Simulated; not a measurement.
# LaB6, PBE: a self-consistent calculation at fixed positions

Program: an electronic-structure code (development build), plane waves with its own PAW datasets. The cell is a known structure type with other elements put in, then strained and with its atoms displaced. It was generated, and needn't be a real material.

## Input

Lengths are in Å, energies in eV and positions fractional. Keys for the starting density, mixing and convergence are left out.

```yaml
crystal:
  lattice:
    - [4.251157, 0.018936, -0.044759]
    - [0.018936, 4.295228, 0.034066]
    - [-0.044759, 0.034066, 4.118438]
  atoms:
    - { symbol: La, position: [0.967131, 0.047129, 0.01132] }
    - { symbol: B, position: [0.507246, 0.512194, 0.236527] }
    - { symbol: B, position: [0.509329, 0.49674, 0.728708] }
    - { symbol: B, position: [0.20638, 0.504803, 0.529771] }
    - { symbol: B, position: [0.750278, 0.49187, 0.516959] }
    - { symbol: B, position: [0.524894, 0.172657, 0.408821] }
    - { symbol: B, position: [0.504531, 0.788754, 0.50279] }
kpoints:
  mp_grid: { grid: [4, 4, 5], shift: [0.5, 0.0, 0.5] }
magnetization:
  spin_polarized: false
scf:
  occupations: { method: fermi_dirac }
  lower_state_search: "off"
hamiltonian:
  pseudopotentials: { kind: paw }
  xc: pbe
basis:
  ecutwfc: 420
```

## Result

- Free energy: -7183.9760 eV per cell, -1026.2823 eV per atom (its zero depends on the PAW datasets)
- Energy extrapolated to zero smearing: -7183.9409 eV per cell
- Valence electrons: 29
- k-points at the start of the run: 40
- Spin: not polarised

Electrons near each atom are the smooth valence density's integral over a sphere (radii in Å: La 1.40, B 1.15). The spheres may overlap, only waves up to 11 Å⁻¹ are summed, and the values aren't ionic charges.

| Atom | Electrons |
|---|---|
| La 1 | 8.21 |
| B 2 | 3.80 |
| B 3 | 4.19 |
| B 4 | 3.42 |
| B 5 | 4.19 |
| B 6 | 3.44 |
| B 7 | 3.89 |

Long-wave Fourier components of the smooth valence density, as its integral over the cell times exp(-iG·r), in electrons:

| h k l | d, Å | Re | Im |
|---|---|---|---|
| 0 1 0 | 4.295 | -0.87 | -1.64 |
| 1 0 0 | 4.250 | -1.57 | 2.04 |
| 0 0 1 | 4.117 | -1.70 | -0.89 |
| 1 1 0 | 3.035 | 5.89 | -0.79 |
| 1 -1 0 | 3.007 | 4.76 | 2.06 |
| 0 1 1 | 2.997 | 5.20 | -2.64 |
| 1 0 -1 | 2.990 | 5.89 | -0.05 |
| 0 1 -1 | 2.948 | 6.27 | -0.35 |
| 1 0 1 | 2.926 | 6.19 | 0.93 |
| 1 -1 -1 | 2.460 | 3.63 | 0.92 |
| 1 1 -1 | 2.447 | 2.84 | 0.09 |
| 1 1 1 | 2.438 | 3.57 | 0.08 |
| 1 -1 1 | 2.398 | 2.76 | 1.13 |
| 0 2 0 | 2.147 | 3.41 | -1.30 |

This state isn't known to be the ground state.
